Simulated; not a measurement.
# Si2Ge2Na2H6, r2SCAN: a self-consistent calculation at fixed positions

Program: an electronic-structure code (development build), plane waves with its own PAW datasets. The cell is a known structure type with other elements put in, then strained and with its atoms displaced. It was generated, and needn't be a real material.

## Input

Lengths are in Å, energies in eV and positions fractional. Keys for the starting density, mixing and convergence are left out.

```yaml
crystal:
  lattice:
    - [2.772152, 4.91086, -0.067506]
    - [-2.918927, 4.9956, -0.24048]
    - [0.173346, -0.178198, 5.411117]
  atoms:
    - { symbol: Si, position: [0.660418, 0.690637, 0.270104] }
    - { symbol: Si, position: [0.320869, 0.328783, 0.769848] }
    - { symbol: Ge, position: [0.342307, 0.321578, 0.268859] }
    - { symbol: Ge, position: [0.674088, 0.650168, 0.733832] }
    - { symbol: Na, position: [0.988797, 0.993358, 0.009331] }
    - { symbol: Na, position: [0.002278, 0.000723, 0.487582] }
    - { symbol: H, position: [0.164864, 0.13855, 0.245558] }
    - { symbol: H, position: [0.855203, 0.303502, 0.742952] }
    - { symbol: H, position: [0.664097, 0.157671, 0.247931] }
    - { symbol: H, position: [0.853274, 0.852918, 0.734252] }
    - { symbol: H, position: [0.175869, 0.688789, 0.247346] }
    - { symbol: H, position: [0.289754, 0.862606, 0.750088] }
kpoints:
  mp_grid: { grid: [4, 4, 4], shift: [0.0, 0.5, 0.5] }
magnetization:
  spin_polarized: false
scf:
  occupations: { method: fermi_dirac }
  lower_state_search: "off"
hamiltonian:
  pseudopotentials: { kind: paw }
  xc: r2scan
basis:
  ecutwfc: 500
```

## Result

- Free energy: -12948.5412 eV per cell, -1079.0451 eV per atom (its zero depends on the PAW datasets)
- Energy extrapolated to zero smearing: -12948.4655 eV per cell
- Valence electrons: 60
- k-points at the start of the run: 32
- Spin: not polarised

Electrons near each atom are the smooth valence density's integral over a sphere (radii in Å: Si 1.40, Ge 1.40, Na 1.40, H 0.66). The spheres may overlap, only waves up to 11 Å⁻¹ are summed, and the values aren't ionic charges.

| Atom | Electrons |
|---|---|
| Si 1 | 2.87 |
| Si 2 | 2.83 |
| Ge 3 | 13.00 |
| Ge 4 | 12.86 |
| Na 5 | 8.53 |
| Na 6 | 8.55 |
| H 7 | 0.65 |
| H 8 | 0.64 |
| H 9 | 0.70 |
| H 10 | 0.62 |
| H 11 | 0.63 |
| H 12 | 0.63 |

Long-wave Fourier components of the smooth valence density, as its integral over the cell times exp(-iG·r), in electrons:

| h k l | d, Å | Re | Im |
|---|---|---|---|
| 0 0 1 | 5.396 | -2.74 | -1.04 |
| 0 1 0 | 4.984 | 2.89 | -0.67 |
| 1 1 0 | 4.944 | 2.57 | 0.29 |
| 1 0 0 | 4.870 | 2.51 | 0.63 |
| 0 1 -1 | 3.827 | 17.4 | 2.87 |
| 1 1 -1 | 3.764 | -16.0 | 1.29 |
| 1 0 1 | 3.654 | -15.4 | 0.79 |
| 1 0 -1 | 3.577 | 17.7 | -0.27 |
| 1 1 1 | 3.537 | 18.0 | 0.86 |
| 0 1 1 | 3.515 | -14.9 | -2.38 |
| 1 2 0 | 2.885 | 32.2 | 3.21 |
| 1 -1 0 | 2.841 | 31.9 | -2.54 |
| 2 1 0 | 2.818 | 31.8 | 0.34 |
| 0 0 2 | 2.698 | -9.92 | 0.58 |

This state isn't known to be the ground state.
